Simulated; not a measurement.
# PtTm2Si4Al6, PBE: a self-consistent calculation at fixed positions

Program: an electronic-structure code (development build), plane waves with its own PAW datasets. The cell is a known structure type with other elements put in, then strained and with its atoms displaced. It was generated, and needn't be a real material.

## Input

Lengths are in Å, energies in eV and positions fractional. Keys for the starting density, mixing and convergence are left out.

```yaml
crystal:
  lattice:
    - [4.130894, -0.022419, -0.01186]
    - [-2.084863, 3.452534, -0.057009]
    - [-2.12044, 0.860991, 16.75899]
  atoms:
    - { symbol: Pt, position: [0.980556, 0.99262, 0.006681] }
    - { symbol: Tm, position: [0.488202, 0.610563, 0.298482] }
    - { symbol: Tm, position: [0.564219, 0.436249, 0.685465] }
    - { symbol: Si, position: [0.123843, 0.83682, 0.404133] }
    - { symbol: Si, position: [0.88004, 0.111431, 0.581386] }
    - { symbol: Al, position: [0.651109, 0.288065, 0.044759] }
    - { symbol: Al, position: [0.259004, 0.696669, 0.940977] }
    - { symbol: Al, position: [0.801859, 0.153889, 0.431623] }
    - { symbol: Al, position: [0.197365, 0.805922, 0.564864] }
    - { symbol: Si, position: [0.730739, 0.252968, 0.202062] }
    - { symbol: Si, position: [0.273636, 0.711219, 0.805275] }
    - { symbol: Al, position: [0.101319, 0.972547, 0.138525] }
    - { symbol: Al, position: [0.986439, 0.095622, 0.845638] }
kpoints:
  mp_grid: { grid: [5, 5, 1], shift: [0.5, 0.5, 0.0] }
magnetization:
  spin_polarized: false
scf:
  occupations: { method: fermi_dirac }
  lower_state_search: "off"
hamiltonian:
  pseudopotentials: { kind: paw }
  xc: pbe
basis:
  ecutwfc: 420
```

## Result

- Free energy: -44117.8548 eV per cell, -3393.6811 eV per atom (its zero depends on the PAW datasets)
- Energy extrapolated to zero smearing: -44117.4644 eV per cell
- Valence electrons: 98
- k-points at the start of the run: 13
- Spin: not polarised

Electrons near each atom are the smooth valence density's integral over a sphere (radii in Å: Pt 1.40, Tm 1.40, Si 1.40, Al 1.40). The spheres may overlap, only waves up to 11 Å⁻¹ are summed, and the values aren't ionic charges.

| Atom | Electrons |
|---|---|
| Pt 1 | 17.55 |
| Tm 2 | 20.97 |
| Tm 3 | 20.91 |
| Si 4 | 3.64 |
| Si 5 | 3.73 |
| Al 6 | 2.63 |
| Al 7 | 2.50 |
| Al 8 | 2.39 |
| Al 9 | 2.42 |
| Si 10 | 3.51 |
| Si 11 | 3.70 |
| Al 12 | 2.57 |
| Al 13 | 2.37 |

Long-wave Fourier components of the smooth valence density, as its integral over the cell times exp(-iG·r), in electrons:

| h k l | d, Å | Re | Im |
|---|---|---|---|
| 0 0 1 | 16.766 | 1.52 | -1.55 |
| 0 0 2 | 8.383 | -12.5 | -3.91 |
| 0 0 3 | 5.588 | 43.5 | 3.50 |
| 0 0 4 | 4.191 | 15.7 | -2.17 |
| 1 -1 -1 | 3.547 | -15.8 | 2.70 |
| 1 -1 0 | 3.530 | 31.9 | 0.71 |
| 1 0 0 | 3.510 | -17.0 | 6.30 |
| 1 0 -1 | 3.501 | 25.9 | -2.86 |
| 0 1 0 | 3.440 | -13.0 | 4.90 |
| 1 -1 -2 | 3.412 | 10.0 | 2.59 |
| 0 1 1 | 3.391 | 34.1 | -3.40 |
| 1 0 1 | 3.373 | 16.2 | 0.19 |
| 1 -1 1 | 3.369 | 22.7 | 0.70 |
| 0 0 5 | 3.353 | -13.9 | -10.5 |

This state isn't known to be the ground state.
